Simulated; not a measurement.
# Ta4S10Ni2, PBE: a self-consistent calculation at fixed positions

Program: an electronic-structure code (development build), plane waves with its own PAW datasets. The cell is disordered. It was generated, and needn't be a real material.

## Input

Lengths are in Å, energies in eV and positions fractional. Keys for the starting density, mixing and convergence are left out.

```yaml
crystal:
  lattice:
    - [6.555764, 0.135167, 0.741615]
    - [-0.509192, 6.295864, -0.838962]
    - [-0.253673, 1.874238, 6.944402]
  atoms:
    - { symbol: Ta, position: [0.543318, 0.945249, 0.1796] }
    - { symbol: Ta, position: [0.132689, 0.244698, 0.20863] }
    - { symbol: Ta, position: [0.414956, 0.497203, 0.602315] }
    - { symbol: Ta, position: [0.830984, 0.58053, 0.333502] }
    - { symbol: S, position: [0.794542, 0.736987, 0.954065] }
    - { symbol: S, position: [0.475649, 0.082683, 0.533234] }
    - { symbol: S, position: [0.442922, 0.811192, 0.837564] }
    - { symbol: S, position: [0.87794, 0.962012, 0.451989] }
    - { symbol: S, position: [0.56129, 0.444896, 0.943755] }
    - { symbol: S, position: [0.086536, 0.174379, 0.622396] }
    - { symbol: S, position: [0.513828, 0.346882, 0.265774] }
    - { symbol: S, position: [0.740116, 0.039508, 0.736052] }
    - { symbol: S, position: [0.836251, 0.232256, 0.969336] }
    - { symbol: S, position: [0.233047, 0.651477, 0.289524] }
    - { symbol: Ni, position: [0.044821, 0.699139, 0.686192] }
    - { symbol: Ni, position: [0.120781, 0.958162, 0.933522] }
kpoints:
  mp_grid: { grid: [3, 3, 3], shift: [0.0, 0.0, 0.0] }
magnetization:
  spin_polarized: false
scf:
  occupations: { method: fermi_dirac }
  lower_state_search: "off"
hamiltonian:
  pseudopotentials: { kind: paw }
  xc: pbe
basis:
  ecutwfc: 420
```

## Result

- Free energy: -60419.5832 eV per cell, -3776.2239 eV per atom (its zero depends on the PAW datasets)
- Energy extrapolated to zero smearing: -60419.3576 eV per cell
- Valence electrons: 148
- k-points at the start of the run: 14
- Spin: not polarised

Electrons near each atom are the smooth valence density's integral over a sphere (radii in Å: Ta 1.40, S 1.32, Ni 1.38). The spheres may overlap, only waves up to 11 Å⁻¹ are summed, and the values aren't ionic charges.

| Atom | Electrons |
|---|---|
| Ta 1 | 10.80 |
| Ta 2 | 10.81 |
| Ta 3 | 10.79 |
| Ta 4 | 10.87 |
| S 5 | 5.43 |
| S 6 | 5.31 |
| S 7 | 5.35 |
| S 8 | 5.39 |
| S 9 | 5.42 |
| S 10 | 5.28 |
| S 11 | 5.52 |
| S 12 | 5.52 |
| S 13 | 5.35 |
| S 14 | 5.32 |
| Ni 15 | 17.22 |
| Ni 16 | 17.39 |

Long-wave Fourier components of the smooth valence density, as the integral over the cell of the density times exp(-iG·r), in electrons:

| h k l | d, Å | Re | Im |
|---|---|---|---|
| 0 0 1 | 7.105 | 3.56 | 5.23 |
| 1 0 0 | 6.554 | 14.0 | -7.67 |
| 0 1 0 | 6.292 | 8.89 | 14.2 |
| 0 1 1 | 5.075 | 3.91 | 3.29 |
| 1 0 1 | 5.048 | 10.6 | 11.3 |
| 1 -1 0 | 4.746 | 8.98 | -14.4 |
| 1 0 -1 | 4.616 | -4.61 | -13.3 |
| 0 1 -1 | 4.414 | 36.4 | -5.62 |
| 1 1 0 | 4.357 | 5.68 | 6.45 |
| 1 -1 -1 | 4.022 | -6.68 | -3.67 |
| 1 1 1 | 4.003 | -6.67 | 2.60 |
| 1 -1 1 | 3.875 | 13.4 | -4.14 |
| 0 0 2 | 3.552 | -10.4 | -3.16 |
| 1 1 -1 | 3.480 | 23.6 | -41.3 |

This state isn't known to be the ground state. Spin polarisation was switched off, and a magnetic state may lie much lower.
